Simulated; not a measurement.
# Se2CrK, HSE06: a self-consistent calculation at fixed positions

Program: an electronic-structure code (development build), plane waves with its own PAW datasets. The cell is strained, with displaced atoms. It was generated, and needn't be a real material.

## Input

Lengths are in Å, energies in eV and positions fractional. Keys for the starting density, mixing and convergence are left out.

```yaml
crystal:
  lattice:
    - [-0.089827, 3.879038, -0.040233]
    - [3.386392, -2.017319, -0.035964]
    - [-1.031221, 2.043655, -7.568394]
  atoms:
    - { symbol: Se, position: [0.821982, 0.758891, 0.19457], spin: 0.0 }
    - { symbol: Se, position: [0.289674, 0.339354, 0.828428], spin: 0.0 }
    - { symbol: Cr, position: [0.501641, 0.00435, 0.008487], spin: 3.0 }
    - { symbol: K, position: [0.980469, 0.384407, 0.466575], spin: 0.0 }
kpoints:
  mp_grid: { grid: [3, 3, 1], shift: [0, 0, 0] }
magnetization:
  spin_polarized: true
scf:
  occupations: { method: cold, width: 0.0769 }
hamiltonian:
  pseudopotentials: { kind: paw }
  xc: hse06
basis:
  ecutwfc: 420
```

## Result

The hybrid ran on the mesh above. Its free energy and density were then corrected to a 6×5×3 mesh, by adding the change that a PBE run showed between the two meshes.

- Free energy: -15860.1949 eV per cell, -3965.0487 eV per atom (its zero depends on the PAW datasets)
- Valence electrons: 55
- k-points at the start of the run: 5
- Spin: collinear
- Total spin moment of the cell: about 3.0 μB

Electrons near each atom are the smooth valence density's integral over a sphere (radii in Å: Se 1.40, Cr 1.40, K 1.40). The spheres may overlap, only waves up to 11 Å⁻¹ are summed, and the values aren't ionic charges. The spin moments are the program's own, from other spheres that don't overlap.

| Atom | Electrons | Spin moment, μB |
|---|---|---|
| Se 1 | 15.18 | -0.12 |
| Se 2 | 15.08 | -0.17 |
| Cr 3 | 13.03 | 3.04 |
| K 4 | 7.91 | -0.01 |

Long-wave Fourier components of the smooth valence density, as its integral over the cell times exp(-iG·r), in electrons:

| h k l | d, Å | Re | Im |
|---|---|---|---|
| 0 0 1 | 7.562 | 17.4 | -3.23 |
| 0 0 2 | 3.781 | -0.57 | 3.73 |
| 1 -1 1 | 3.384 | -3.30 | -1.99 |
| 0 1 0 | 3.318 | 0.20 | -2.15 |
| 1 -1 0 | 3.274 | 7.38 | 2.01 |
| 1 0 0 | 3.235 | -2.18 | 0.01 |
| 1 0 1 | 3.186 | 5.00 | -10.0 |
| 0 1 -1 | 3.172 | -7.47 | 8.13 |
| 1 -1 2 | 2.932 | -32.7 | 5.26 |
| 0 1 1 | 2.921 | 27.7 | -3.00 |
| 1 0 -1 | 2.800 | -30.9 | 4.96 |
| 1 -1 -1 | 2.730 | 8.73 | -3.51 |
| 1 0 2 | 2.707 | 7.29 | -3.18 |
| 0 1 -2 | 2.645 | -6.64 | 1.13 |

This state isn't known to be the ground state.
